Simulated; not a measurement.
# Hg, a composed functional: a self-consistent calculation at fixed positions

Program: an electronic-structure code (development build), plane waves with its own PAW datasets. The cell is a known structure type with other elements put in, at an estimated volume. It was generated, and needn't be a real material.

## Input

Lengths are in Å, energies in eV and positions fractional. Keys for the starting density, mixing and convergence are left out.

```yaml
crystal:
  lattice:
    - [-1.899111, 1.899111, 1.899111]
    - [1.899111, -1.899111, 1.899111]
    - [1.899111, 1.899111, -1.899111]
  atoms:
    - { symbol: Hg, position: [0.0, 0.0, 0.0] }
kpoints:
  mp_grid: { grid: [7, 7, 7], shift: [0.5, 0.5, 0.5] }
magnetization:
  spin_polarized: false
scf:
  occupations: { method: fermi_dirac }
  lower_state_search: "off"
hamiltonian:
  pseudopotentials: { kind: paw }
  xc: { exchange: r2scan, correlation: pbesol }
basis:
  ecutwfc: 500
```

## Result

- Free energy: -13842.0153 eV per cell, -13842.0153 eV per atom (its zero depends on the PAW datasets)
- Energy extrapolated to zero smearing: -13842.0142 eV per cell
- Valence electrons: 20
- k-points at the start of the run: 20
- Spin: not polarised

Electrons near each atom are the smooth valence density's integral over a sphere (radii in Å: Hg 1.40). The spheres may overlap, only waves up to 11 Å⁻¹ are summed, and the values aren't ionic charges.

| Atom | Electrons |
|---|---|
| Hg 1 | 18.51 |

Long-wave Fourier components of the smooth valence density, as its integral over the cell times exp(-iG·r), in electrons:

| h k l | d, Å | Re | Im |
|---|---|---|---|
| 1 0 -1 | 2.686 | 11.3 | 0.00 |
| 1 -1 0 | 2.686 | 11.3 | 0.00 |
| 0 0 1 | 2.686 | 11.3 | 0.00 |
| 0 1 0 | 2.686 | 11.3 | 0.00 |
| 0 1 -1 | 2.686 | 11.3 | 0.00 |
| 1 0 0 | 2.686 | 11.3 | 0.00 |
| 1 -1 -1 | 1.899 | 7.16 | 0.00 |
| 1 1 -1 | 1.899 | 7.16 | 0.00 |
| 1 -1 1 | 1.899 | 7.16 | 0.00 |
| 0 1 1 | 1.551 | 4.70 | 0.00 |
| 0 1 -2 | 1.551 | 4.70 | 0.00 |
| 0 2 -1 | 1.551 | 4.70 | 0.00 |
| 1 0 1 | 1.551 | 4.70 | 0.00 |
| 1 0 -2 | 1.551 | 4.70 | 0.00 |

This state isn't known to be the ground state.
